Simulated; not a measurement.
# YRbS2, r2SCAN: a self-consistent calculation at fixed positions

Program: an electronic-structure code (development build), plane waves with its own PAW datasets. The cell matches entry 2105804 of the Crystallography Open Database, at 0.998 times its volume per atom.

## Input

Lengths are in Å, energies in eV and positions fractional. Keys for the starting density, mixing and convergence are left out.

```yaml
crystal:
  lattice:
    - [4.041504, 0.0, 0.0]
    - [-2.020752, 3.500052, 0.0]
    - [-2.020752, 1.166684, 7.603451]
  atoms:
    - { symbol: "Y", position: [0.5, 0.5, 0.5] }
    - { symbol: Rb, position: [0.0, 0.0, 0.0] }
    - { symbol: S, position: [0.2309, 0.7691, 0.6927] }
    - { symbol: S, position: [0.7691, 0.2309, 0.3073] }
kpoints:
  mp_grid: { grid: [5, 5, 3], shift: [0.0, 0.0, 0.0] }
magnetization:
  spin_polarized: false
scf:
  occupations: { method: gaussian, width: 0.26 }
  lower_state_search: "off"
hamiltonian:
  pseudopotentials: { kind: paw }
  xc: r2scan
basis:
  ecutwfc: 500
```

## Result

- Free energy: -8958.0063 eV per cell, -2239.5016 eV per atom (its zero depends on the PAW datasets)
- Energy extrapolated to zero smearing: -8958.0063 eV per cell
- Valence electrons: 32
- k-points at the start of the run: 24
- Spin: not polarised

Electrons near each atom are the smooth valence density's integral over a sphere (radii in Å: Y 1.40, Rb 1.40, S 1.32). The spheres may overlap, only waves up to 11 Å⁻¹ are summed, and the values aren't ionic charges.

| Atom | Electrons |
|---|---|
| Y 1 | 8.78 |
| Rb 2 | 7.49 |
| S 3 | 5.43 |
| S 4 | 5.43 |

Long-wave Fourier components of the smooth valence density, as its integral over the cell times exp(-iG·r), in electrons:

| h k l | d, Å | Re | Im |
|---|---|---|---|
| 0 0 1 | 7.604 | -5.56 | 0.00 |
| 0 0 2 | 3.802 | 6.19 | 0.00 |
| 0 1 0 | 3.460 | -0.24 | 0.00 |
| 1 -1 -1 | 3.460 | -0.24 | 0.00 |
| 1 0 0 | 3.460 | -0.24 | 0.00 |
| 0 1 1 | 3.346 | 4.33 | 0.00 |
| 1 0 -1 | 3.346 | 4.33 | 0.00 |
| 1 -1 0 | 3.346 | 4.33 | 0.00 |
| 0 1 -1 | 2.983 | 14.1 | 0.00 |
| 1 0 1 | 2.983 | 14.1 | 0.00 |
| 1 -1 -2 | 2.983 | 14.1 | 0.00 |
| 0 1 2 | 2.777 | 1.61 | 0.00 |
| 1 0 -2 | 2.777 | 1.61 | 0.00 |
| 1 -1 1 | 2.777 | 1.62 | 0.00 |

This state isn't known to be the ground state.
